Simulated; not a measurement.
# Ni4S4, r2SCAN +U: a self-consistent calculation at fixed positions

Program: an electronic-structure code (development build), plane waves with its own PAW datasets. The cell is strained, with displaced atoms. It was generated, and needn't be a real material.

## Input

Lengths are in Å, energies in eV and positions fractional. Keys for the starting density, mixing and convergence are left out.

```yaml
crystal:
  lattice:
    - [5.173432, 2.997813, 0.003441]
    - [-1.725179, 2.999028, 0.001781]
    - [1.725418, 3.002366, 5.399221]
  atoms:
    - { symbol: Ni, position: [0.018959, 0.006842, 0.018884], spin: 2.0 }
    - { symbol: Ni, position: [0.477898, 0.467288, 0.032689], spin: 2.0 }
    - { symbol: Ni, position: [0.202506, 0.229365, 0.506558], spin: -2.0 }
    - { symbol: Ni, position: [0.771104, 0.749723, 0.505644], spin: -2.0 }
    - { symbol: S, position: [0.064018, 0.403161, 0.236161] }
    - { symbol: S, position: [0.543626, 0.842761, 0.277214] }
    - { symbol: S, position: [0.480705, 0.099613, 0.753958] }
    - { symbol: S, position: [0.983077, 0.630482, 0.753206] }
kpoints:
  mp_grid: { grid: [4, 6, 4], shift: [0.0, 0.5, 0.5] }
magnetization:
  spin_polarized: true
scf:
  occupations: { method: fermi_dirac, width: 0.0127 }
hamiltonian:
  pseudopotentials: { kind: paw }
  xc: r2scan
  hubbard:
    projectors: all-electron-ortho-atomic
    sites: [{ species: Ni, l: d, u_eff: 2.76 }]
    double_counting: amf
basis:
  ecutwfc: 500
```

## Result

- Free energy: -27010.2413 eV per cell, -3376.2802 eV per atom (its zero depends on the PAW datasets)
- Energy extrapolated to zero smearing: -27010.2413 eV per cell
- Valence electrons: 96
- k-points at the start of the run: 48
- Spin: collinear
- Total spin moment of the cell: about 0.0 μB

Electrons near each atom are the smooth valence density's integral over a sphere (radii in Å: Ni 1.38, S 1.32). The spheres may overlap, only waves up to 11 Å⁻¹ are summed, and the values aren't ionic charges. The spin moments are the program's own, from other spheres that don't overlap.

| Atom | Electrons | Spin moment, μB |
|---|---|---|
| Ni 1 | 17.61 | 1.41 |
| Ni 2 | 17.62 | 1.43 |
| Ni 3 | 17.77 | -1.40 |
| Ni 4 | 17.55 | -1.44 |
| S 5 | 5.82 | 0.01 |
| S 6 | 5.51 | 0.00 |
| S 7 | 5.53 | -0.01 |
| S 8 | 5.65 | -0.01 |

Long-wave Fourier components of the smooth valence density, as its integral over the cell times exp(-iG·r), in electrons:

| h k l | d, Å | Re | Im |
|---|---|---|---|
| 0 0 1 | 5.397 | -0.61 | -3.87 |
| 1 0 1 | 5.233 | -6.62 | -3.22 |
| 1 0 0 | 5.228 | 6.66 | -4.19 |
| 0 1 1 | 3.296 | -2.06 | -1.65 |
| 0 1 0 | 3.294 | 1.66 | -2.11 |
| 1 0 2 | 3.084 | 4.89 | -2.06 |
| 1 0 -1 | 3.081 | -4.13 | -5.66 |
| 1 1 1 | 2.999 | 46.9 | 1.57 |
| 1 -1 0 | 2.990 | 47.8 | -0.58 |
| 2 0 1 | 2.990 | 45.8 | 0.60 |
| 0 0 2 | 2.698 | 41.2 | -9.60 |
| 1 1 2 | 2.623 | 6.97 | -8.52 |
| 1 1 0 | 2.620 | -6.49 | -0.78 |
| 2 0 2 | 2.616 | -6.04 | -7.49 |

This state isn't known to be the ground state.
